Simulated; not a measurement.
# MnSr11S12, r2SCAN: a self-consistent calculation at fixed positions

Program: an electronic-structure code (development build), plane waves with its own PAW datasets. The cell is a crystal's, with a point defect. It was generated, and needn't be a real material.

## Input

Lengths are in Å, energies in eV and positions fractional. Keys for the starting density, mixing and convergence are left out.

```yaml
crystal:
  lattice:
    - [0.0, 6.09793516, 6.09793516]
    - [6.09793516, 0.0, 6.09793516]
    - [9.14690275, 9.14690275, 0.0]
  atoms:
    - { symbol: Mn, position: [0.0, 0.0, 0.0], spin: 3.0 }
    - { symbol: Sr, position: [0.0, 0.0, 0.333333333] }
    - { symbol: Sr, position: [0.0, 0.0, 0.666666667] }
    - { symbol: Sr, position: [0.0, 0.5, 0.0] }
    - { symbol: Sr, position: [0.0, 0.5, 0.333333333] }
    - { symbol: Sr, position: [0.0, 0.5, 0.666666667] }
    - { symbol: Sr, position: [0.5, 0.0, 0.0] }
    - { symbol: Sr, position: [0.5, 0.0, 0.333333333] }
    - { symbol: Sr, position: [0.5, 0.0, 0.666666667] }
    - { symbol: Sr, position: [0.5, 0.5, 0.0] }
    - { symbol: Sr, position: [0.5, 0.5, 0.333333333] }
    - { symbol: Sr, position: [0.5, 0.5, 0.666666667] }
    - { symbol: S, position: [0.25, 0.25, 0.166666667] }
    - { symbol: S, position: [0.25, 0.25, 0.5] }
    - { symbol: S, position: [0.257644631, 0.257644631, 0.828236913] }
    - { symbol: S, position: [0.257644631, 0.742355369, 0.171763087] }
    - { symbol: S, position: [0.25, 0.75, 0.5] }
    - { symbol: S, position: [0.257644631, 0.742355369, 0.828236913] }
    - { symbol: S, position: [0.742355369, 0.257644631, 0.171763087] }
    - { symbol: S, position: [0.75, 0.25, 0.5] }
    - { symbol: S, position: [0.742355369, 0.257644631, 0.828236913] }
    - { symbol: S, position: [0.742355369, 0.742355369, 0.171763087] }
    - { symbol: S, position: [0.75, 0.75, 0.5] }
    - { symbol: S, position: [0.75, 0.75, 0.833333333] }
kpoints:
  mp_grid: { grid: [3, 3, 2], shift: [0.5, 0.5, 0.5] }
magnetization:
  spin_polarized: true
scf:
  occupations: { method: fermi_dirac, width: 0.0837 }
hamiltonian:
  pseudopotentials: { kind: paw }
  xc: r2scan
basis:
  ecutwfc: 500
total_charge: 2
```

## Result

- Free energy: -53944.3481 eV per cell, -2247.6812 eV per atom (its zero depends on the PAW datasets)
- Energy extrapolated to zero smearing: -53944.1865 eV per cell
- Valence electrons: 195
- k-points at the start of the run: 6
- Spin: collinear
- Total spin moment of the cell: about 4.2 μB

Electrons near each atom are the smooth valence density's integral over a sphere (radii in Å: Mn 1.40, Sr 1.40, S 1.32). The spheres may overlap, only waves up to 11 Å⁻¹ are summed, and the values aren't ionic charges. The spin moments are the program's own, from other spheres that don't overlap.

| Atom | Electrons | Spin moment, μB |
|---|---|---|
| Mn 1 | 13.31 | 4.77 |
| Sr 2 | 7.98 | 0.00 |
| Sr 3 | 7.98 | 0.00 |
| Sr 4 | 7.98 | 0.00 |
| Sr 5 | 7.98 | 0.00 |
| Sr 6 | 7.98 | 0.00 |
| Sr 7 | 7.98 | 0.00 |
| Sr 8 | 7.98 | 0.00 |
| Sr 9 | 7.98 | 0.00 |
| Sr 10 | 7.98 | 0.00 |
| Sr 11 | 8.01 | 0.00 |
| Sr 12 | 8.01 | 0.00 |
| S 13 | 5.31 | -0.01 |
| S 14 | 5.31 | -0.03 |
| S 15 | 5.27 | -0.06 |
| S 16 | 5.27 | -0.06 |
| S 17 | 5.30 | -0.05 |
| S 18 | 5.27 | -0.06 |
| S 19 | 5.27 | -0.06 |
| S 20 | 5.30 | -0.05 |
| S 21 | 5.27 | -0.06 |
| S 22 | 5.27 | -0.06 |
| S 23 | 5.31 | -0.03 |
| S 24 | 5.31 | -0.01 |

Long-wave Fourier components of the smooth valence density, as its integral over the cell times exp(-iG·r), in electrons:

| h k l | d, Å | Re | Im |
|---|---|---|---|
| 0 0 1 | 10.562 | 4.19 | 0.00 |
| 1 1 1 | 7.468 | 4.09 | 0.00 |
| 1 0 1 | 7.041 | 4.73 | 0.00 |
| 0 1 1 | 7.041 | 4.73 | 0.00 |
| 1 0 0 | 7.041 | 3.78 | 0.00 |
| 0 1 0 | 7.041 | 3.78 | 0.00 |
| 1 1 2 | 6.098 | 4.01 | 0.00 |
| 1 1 0 | 6.098 | 5.39 | 0.00 |
| 0 0 2 | 5.281 | 3.94 | 0.00 |
| 1 0 2 | 5.123 | 5.85 | 0.00 |
| 0 1 2 | 5.123 | 5.85 | 0.00 |
| 1 0 -1 | 5.123 | 4.73 | 0.00 |
| 0 1 -1 | 5.123 | 4.73 | 0.00 |
| 1 1 3 | 4.312 | 5.65 | 0.00 |

This state isn't known to be the ground state.
